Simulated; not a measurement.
# Sr4Cl4Na12, a composed functional: a self-consistent calculation at fixed positions

Program: an electronic-structure code (development build), plane waves with its own PAW datasets. The cell is disordered. It was generated, and needn't be a real material.

## Input

Lengths are in Å, energies in eV and positions fractional. Keys for the starting density, mixing and convergence are left out.

```yaml
crystal:
  lattice:
    - [8.374205, 0.010475, -0.620317]
    - [-0.474675, 7.297363, 0.655758]
    - [-0.605356, 0.946987, 8.341777]
  atoms:
    - { symbol: Sr, position: [0.019719, 0.927755, 0.736214] }
    - { symbol: Sr, position: [0.798997, 0.307144, 0.587068] }
    - { symbol: Sr, position: [0.495789, 0.98708, 0.558198] }
    - { symbol: Sr, position: [0.029783, 0.326572, 0.943416] }
    - { symbol: Cl, position: [0.990271, 0.93712, 0.08385] }
    - { symbol: Cl, position: [0.262347, 0.192126, 0.640821] }
    - { symbol: Cl, position: [0.758425, 0.536375, 0.920016] }
    - { symbol: Cl, position: [0.337347, 0.429902, 0.154525] }
    - { symbol: Na, position: [0.706673, 0.933378, 0.907446] }
    - { symbol: Na, position: [0.533788, 0.550092, 0.667181] }
    - { symbol: Na, position: [0.04021, 0.583711, 0.207729] }
    - { symbol: Na, position: [0.128845, 0.578456, 0.613587] }
    - { symbol: Na, position: [0.393515, 0.696457, 0.320423] }
    - { symbol: Na, position: [0.397596, 0.262735, 0.924262] }
    - { symbol: Na, position: [0.788997, 0.748153, 0.468391] }
    - { symbol: Na, position: [0.604575, 0.032091, 0.205142] }
    - { symbol: Na, position: [0.660806, 0.504529, 0.207766] }
    - { symbol: Na, position: [0.940335, 0.172994, 0.303363] }
    - { symbol: Na, position: [0.256059, 0.074711, 0.227136] }
    - { symbol: Na, position: [0.358916, 0.846529, 0.956537] }
kpoints:
  mp_grid: { grid: [2, 3, 3], shift: [0.5, 0.0, 0.5] }
magnetization:
  spin_polarized: false
scf:
  occupations: { method: cold, width: 0.1775 }
  lower_state_search: "off"
hamiltonian:
  pseudopotentials: { kind: paw }
  xc: { exchange: r2scan, correlation: pbesol }
basis:
  ecutwfc: 500
```

## Result

- Free energy: -36482.8790 eV per cell, -1824.1439 eV per atom (its zero depends on the PAW datasets)
- Energy extrapolated to zero smearing: -36482.8732 eV per cell
- Valence electrons: 176
- k-points at the start of the run: 9
- Spin: not polarised

Electrons near each atom are the smooth valence density's integral over a sphere (radii in Å: Sr 1.40, Cl 1.28, Na 1.40). The spheres may overlap, only waves up to 11 Å⁻¹ are summed, and the values aren't ionic charges.

| Atom | Electrons |
|---|---|
| Sr 1 | 8.11 |
| Sr 2 | 8.14 |
| Sr 3 | 8.11 |
| Sr 4 | 8.15 |
| Cl 5 | 6.34 |
| Cl 6 | 6.31 |
| Cl 7 | 6.29 |
| Cl 8 | 6.32 |
| Na 9 | 8.41 |
| Na 10 | 8.38 |
| Na 11 | 8.33 |
| Na 12 | 8.39 |
| Na 13 | 8.42 |
| Na 14 | 8.36 |
| Na 15 | 8.41 |
| Na 16 | 8.40 |
| Na 17 | 8.34 |
| Na 18 | 8.39 |
| Na 19 | 8.44 |
| Na 20 | 8.35 |

Long-wave Fourier components of the smooth valence density, as its integral over the cell times exp(-iG·r), in electrons:

| h k l | d, Å | Re | Im |
|---|---|---|---|
| 1 0 0 | 8.302 | -2.91 | 0.52 |
| 0 0 1 | 8.165 | 7.65 | -7.57 |
| 0 1 0 | 7.180 | 2.92 | 0.85 |
| 1 0 -1 | 6.254 | 1.72 | -7.54 |
| 0 1 1 | 6.012 | 6.31 | -6.93 |
| 1 -1 0 | 5.546 | 2.64 | 3.34 |
| 1 0 1 | 5.467 | -1.41 | -5.68 |
| 1 1 0 | 5.322 | -8.37 | -8.57 |
| 1 -1 -1 | 5.210 | 1.04 | -9.05 |
| 0 1 -1 | 4.931 | 4.60 | -6.51 |
| 1 1 1 | 4.588 | -8.81 | 0.86 |
| 1 1 -1 | 4.340 | 1.69 | 3.68 |
| 2 0 0 | 4.151 | 4.91 | 5.50 |
| 1 -1 1 | 4.145 | 8.63 | 2.90 |

This state isn't known to be the ground state.
